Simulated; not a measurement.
# Pt4Gd4, PBE: a self-consistent calculation at fixed positions

Program: an electronic-structure code (development build), plane waves with its own PAW datasets. The cell is a slab in vacuum. It was generated, and needn't be a real material.

## Input

Lengths are in Å, energies in eV and positions fractional. Keys for the starting density, mixing and convergence are left out.

```yaml
crystal:
  lattice:
    - [7.168846, 0.0, 0.0]
    - [-0.282816, 4.325275, 0.0]
    - [0.0, 0.0, 21.24866741]
  atoms:
    - { symbol: Pt, position: [0.011408, 0.291642, 0.4144502] }
    - { symbol: Pt, position: [0.461561, 0.775245, 0.54855757] }
    - { symbol: Pt, position: [0.546366, 0.269946, 0.46236009] }
    - { symbol: Pt, position: [0.969167, 0.795518, 0.59997492] }
    - { symbol: Gd, position: [0.178473, 0.275602, 0.5491727], spin: 7.0 }
    - { symbol: Gd, position: [0.328323, 0.767389, 0.40002509], spin: -7.0 }
    - { symbol: Gd, position: [0.6877, 0.256509, 0.5973469], spin: 7.0 }
    - { symbol: Gd, position: [0.815297, 0.783898, 0.46094568], spin: -7.0 }
kpoints:
  mp_grid: { grid: [3, 4, 1], shift: [0.0, 0.5, 0.0] }
magnetization:
  spin_polarized: true
scf:
  occupations: { method: fermi_dirac }
hamiltonian:
  pseudopotentials: { kind: paw }
  xc: pbe
efield:
  axis: 3
  dipole_correction: true
basis:
  ecutwfc: 420
```

## Result

- Free energy: -87426.0123 eV per cell, -10928.2515 eV per atom (its zero depends on the PAW datasets)
- Energy extrapolated to zero smearing: -87425.8661 eV per cell
- Valence electrons: 144
- k-points at the start of the run: 6
- Spin: collinear
- Total spin moment of the cell: about 0.0 μB

Electrons near each atom are the smooth valence density's integral over a sphere (radii in Å: Pt 1.40, Gd 1.40). The spheres may overlap, only waves up to 11 Å⁻¹ are summed, and the values aren't ionic charges. The spin moments are the program's own, from other spheres that don't overlap.

| Atom | Electrons | Spin moment, μB |
|---|---|---|
| Pt 1 | 16.95 | 0.00 |
| Pt 2 | 16.99 | 0.00 |
| Pt 3 | 16.99 | 0.00 |
| Pt 4 | 16.96 | 0.01 |
| Gd 5 | 15.74 | 6.90 |
| Gd 6 | 15.64 | -6.82 |
| Gd 7 | 15.73 | 6.85 |
| Gd 8 | 15.80 | -6.91 |

Long-wave Fourier components of the smooth valence density, as the integral over the cell of the density times exp(-iG·r), in electrons:

| h k l | d, Å | Re | Im |
|---|---|---|---|
| 0 0 1 | 21.249 | -127 | 3.38 |
| 0 0 2 | 10.624 | 83.1 | -4.91 |
| 1 0 0 | 7.154 | 0.70 | 3.76 |
| 0 0 3 | 7.083 | -29.2 | 3.76 |
| 1 0 1 | 6.780 | -7.01 | -2.17 |
| 1 0 -1 | 6.780 | 10.2 | -4.98 |
| 1 0 2 | 5.934 | 3.54 | 1.85 |
| 1 0 -2 | 5.934 | -18.2 | 4.39 |
| 0 0 4 | 5.312 | -16.6 | -0.55 |
| 1 0 3 | 5.033 | 9.65 | -3.48 |
| 1 0 -3 | 5.033 | 17.5 | -1.81 |
| 0 1 0 | 4.325 | 2.38 | -0.38 |
| 1 0 4 | 4.265 | -27.6 | 6.36 |
| 1 0 -4 | 4.265 | -6.97 | -1.51 |

This state isn't known to be the ground state.
